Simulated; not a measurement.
# GdAu2, PBE0: a self-consistent calculation at fixed positions

Program: an electronic-structure code (development build), plane waves with its own PAW datasets. The cell is a known structure type with other elements put in, at an estimated volume. It was generated, and needn't be a real material.

## Input

Lengths are in Å, energies in eV and positions fractional. Keys for the starting density, mixing and convergence are left out.

```yaml
crystal:
  lattice:
    - [0.0, 3.78544019, 0.0]
    - [3.78544019, 0.0, 0.0]
    - [1.89272009, 1.89272009, -4.61033989]
  atoms:
    - { symbol: Gd, position: [0.0, 0.0, 0.0], spin: 7.0 }
    - { symbol: Au, position: [0.333, 0.333, 0.334] }
    - { symbol: Au, position: [0.667, 0.667, 0.666] }
kpoints:
  mp_grid: { grid: [3, 3, 2], shift: [0, 0, 0] }
magnetization:
  spin_polarized: true
scf:
  occupations: { method: fermi_dirac }
hamiltonian:
  pseudopotentials: { kind: paw }
  xc: pbe0
basis:
  ecutwfc: 420
```

## Result

The hybrid ran on the mesh above. Its free energy and density were then corrected to a 5×5×4 mesh, by adding the change that a PBE run showed between the two meshes.

- Free energy: -35634.4965 eV per cell, -11878.1655 eV per atom (its zero depends on the PAW datasets)
- Valence electrons: 56
- k-points at the start of the run: 8
- Spin: collinear
- Total spin moment of the cell: about 7.2 μB

Electrons near each atom are the smooth valence density's integral over a sphere (radii in Å: Gd 1.40, Au 1.40). The spheres may overlap, only waves up to 11 Å⁻¹ are summed, and the values aren't ionic charges. The spin moments are the program's own, from other spheres that don't overlap.

| Atom | Electrons | Spin moment, μB |
|---|---|---|
| Gd 1 | 15.63 | 7.06 |
| Au 2 | 17.85 | -0.02 |
| Au 3 | 17.85 | -0.02 |

Long-wave Fourier components of the smooth valence density, as its integral over the cell times exp(-iG·r), in electrons:

| h k l | d, Å | Re | Im |
|---|---|---|---|
| 0 0 1 | 4.610 | -1.76 | 0.00 |
| 0 1 0 | 3.502 | -1.56 | 0.00 |
| 1 0 0 | 3.502 | -1.56 | 0.00 |
| 0 1 1 | 3.502 | -1.57 | 0.00 |
| 1 0 1 | 3.502 | -1.57 | 0.00 |
| 1 -1 0 | 2.677 | 30.2 | 0.00 |
| 1 1 1 | 2.677 | 30.3 | 0.00 |
| 0 1 2 | 2.386 | 26.5 | 0.00 |
| 0 1 -1 | 2.386 | 26.5 | 0.00 |
| 1 0 2 | 2.386 | 26.5 | 0.00 |
| 1 0 -1 | 2.386 | 26.5 | 0.00 |
| 1 1 2 | 2.315 | -0.82 | 0.00 |
| 1 -1 1 | 2.315 | -0.82 | 0.00 |
| 1 -1 -1 | 2.315 | -0.82 | 0.00 |

This state isn't known to be the ground state.
